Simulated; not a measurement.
# Ti2Ge2Nd2, PBE: a self-consistent calculation at fixed positions

Program: an electronic-structure code (development build), plane waves with its own PAW datasets. The cell is strained, with displaced atoms. It was generated, and needn't be a real material.

## Input

Lengths are in Å, energies in eV and positions fractional. Keys for the starting density, mixing and convergence are left out.

```yaml
crystal:
  lattice:
    - [4.109731, -0.030081, 0.034634]
    - [-0.030081, 4.032203, 0.031464]
    - [0.066033, 0.059988, 7.864662]
  atoms:
    - { symbol: Ti, position: [0.757877, 0.215546, 0.006219] }
    - { symbol: Ti, position: [0.248184, 0.744209, 0.999406] }
    - { symbol: Ge, position: [0.241834, 0.185213, 0.218545] }
    - { symbol: Ge, position: [0.749672, 0.723174, 0.754815] }
    - { symbol: Nd, position: [0.234385, 0.251555, 0.650335] }
    - { symbol: Nd, position: [0.778561, 0.70843, 0.3962] }
kpoints:
  mp_grid: { grid: [5, 5, 3], shift: [0.5, 0.5, 0.5] }
magnetization:
  spin_polarized: false
scf:
  occupations: { method: fermi_dirac }
  lower_state_search: "off"
hamiltonian:
  pseudopotentials: { kind: paw }
  xc: pbe
basis:
  ecutwfc: 420
```

## Result

- Free energy: -28251.3170 eV per cell, -4708.5528 eV per atom (its zero depends on the PAW datasets)
- Energy extrapolated to zero smearing: -28250.7290 eV per cell
- Valence electrons: 80
- k-points at the start of the run: 38
- Spin: not polarised

Electrons near each atom are the smooth valence density's integral over a sphere (radii in Å: Ti 1.40, Ge 1.40, Nd 1.40). The spheres may overlap, only waves up to 11 Å⁻¹ are summed, and the values aren't ionic charges.

| Atom | Electrons |
|---|---|
| Ti 1 | 10.86 |
| Ti 2 | 10.89 |
| Ge 3 | 13.13 |
| Ge 4 | 13.18 |
| Nd 5 | 11.63 |
| Nd 6 | 11.59 |

Long-wave Fourier components of the smooth valence density, as its integral over the cell times exp(-iG·r), in electrons:

| h k l | d, Å | Re | Im |
|---|---|---|---|
| 0 0 1 | 7.863 | 8.05 | 2.38 |
| 1 0 0 | 4.109 | 3.63 | -0.10 |
| 0 1 0 | 4.032 | 1.81 | 0.68 |
| 0 0 2 | 3.932 | -4.38 | -4.19 |
| 1 0 1 | 3.667 | -10.5 | -4.28 |
| 1 0 -1 | 3.617 | 8.56 | -2.61 |
| 0 1 1 | 3.610 | -5.32 | -7.76 |
| 0 1 -1 | 3.565 | 13.3 | 1.96 |
| 1 -1 0 | 2.900 | 16.3 | -4.88 |
| 1 0 2 | 2.865 | -15.0 | 3.03 |
| 1 1 0 | 2.856 | -16.1 | -5.36 |
| 0 1 2 | 2.837 | -16.7 | -0.74 |
| 1 0 -2 | 2.817 | 14.9 | 2.42 |
| 0 1 -2 | 2.793 | 14.5 | 5.32 |

This state isn't known to be the ground state.
